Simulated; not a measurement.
# O8Ni2GeP2, r2SCAN: a self-consistent calculation at fixed positions

Program: an electronic-structure code (development build), plane waves with its own PAW datasets. The cell is a slab in vacuum. It was generated, and needn't be a real material.

## Input

Lengths are in Å, energies in eV and positions fractional. Keys for the starting density, mixing and convergence are left out.

```yaml
crystal:
  lattice:
    - [4.643818, 0.0, 0.0]
    - [2.294241, 3.932151, 0.0]
    - [0.0, 0.0, 23.43586309]
  atoms:
    - { symbol: O, position: [0.529527, 0.229864, 0.36486389] }
    - { symbol: O, position: [0.823812, 0.512345, 0.362692] }
    - { symbol: O, position: [0.210105, 0.814159, 0.36740366] }
    - { symbol: O, position: [0.219479, 0.495991, 0.58168892] }
    - { symbol: O, position: [0.91483, 0.131139, 0.57831185] }
    - { symbol: O, position: [0.565796, 0.848087, 0.59276504] }
    - { symbol: Ni, position: [0.895645, 0.813532, 0.637308] }
    - { symbol: Ni, position: [0.517536, 0.521538, 0.63636988] }
    - { symbol: Ge, position: [0.860268, 0.872666, 0.47039209] }
    - { symbol: P, position: [0.532051, 0.56493, 0.38594786] }
    - { symbol: P, position: [0.1924, 0.179704, 0.56796621] }
    - { symbol: O, position: [0.533529, 0.508022, 0.44499442] }
    - { symbol: O, position: [0.238952, 0.157473, 0.50158924] }
kpoints:
  mp_grid: { grid: [5, 5, 1], shift: [0.0, 0.0, 0.0] }
magnetization:
  spin_polarized: false
scf:
  occupations: { method: fermi_dirac }
  lower_state_search: "off"
hamiltonian:
  pseudopotentials: { kind: paw }
  xc: r2scan
efield:
  axis: 3
  dipole_correction: true
basis:
  ecutwfc: 500
```

## Result

- Free energy: -22047.9649 eV per cell, -1695.9973 eV per atom (its zero depends on the PAW datasets)
- Energy extrapolated to zero smearing: -22047.8126 eV per cell
- Valence electrons: 108
- k-points at the start of the run: 13
- Spin: not polarised

Electrons near each atom are the smooth valence density's integral over a sphere (radii in Å: O 0.95, Ni 1.38, Ge 1.40, P 1.39). The spheres may overlap, only waves up to 11 Å⁻¹ are summed, and the values aren't ionic charges.

| Atom | Electrons |
|---|---|
| O 1 | 5.56 |
| O 2 | 5.96 |
| O 3 | 5.88 |
| O 4 | 5.94 |
| O 5 | 6.02 |
| O 6 | 5.83 |
| Ni 7 | 17.92 |
| Ni 8 | 17.62 |
| Ge 9 | 11.96 |
| P 10 | 11.93 |
| P 11 | 9.42 |
| O 12 | 6.01 |
| O 13 | 5.81 |

Long-wave Fourier components of the smooth valence density, as its integral over the cell times exp(-iG·r), in electrons:

| h k l | d, Å | Re | Im |
|---|---|---|---|
| 0 0 1 | 23.436 | -84.0 | 16.9 |
| 0 0 2 | 11.718 | 27.7 | -22.9 |
| 0 0 3 | 7.812 | 25.0 | 14.6 |
| 0 0 4 | 5.859 | -44.5 | 2.28 |
| 0 0 5 | 4.687 | 26.5 | -17.6 |
| 1 0 0 | 4.011 | -3.10 | 13.4 |
| 1 1 0 | 3.986 | 13.0 | 14.6 |
| 1 0 1 | 3.954 | -3.56 | -8.05 |
| 1 0 -1 | 3.954 | 5.23 | -10.3 |
| 0 1 0 | 3.932 | -6.34 | 18.7 |
| 1 1 1 | 3.930 | -15.5 | -9.18 |
| 1 1 -1 | 3.930 | -0.77 | -13.3 |
| 0 0 6 | 3.906 | 8.26 | 23.7 |
| 0 1 1 | 3.878 | -7.46 | -14.6 |

This state isn't known to be the ground state.
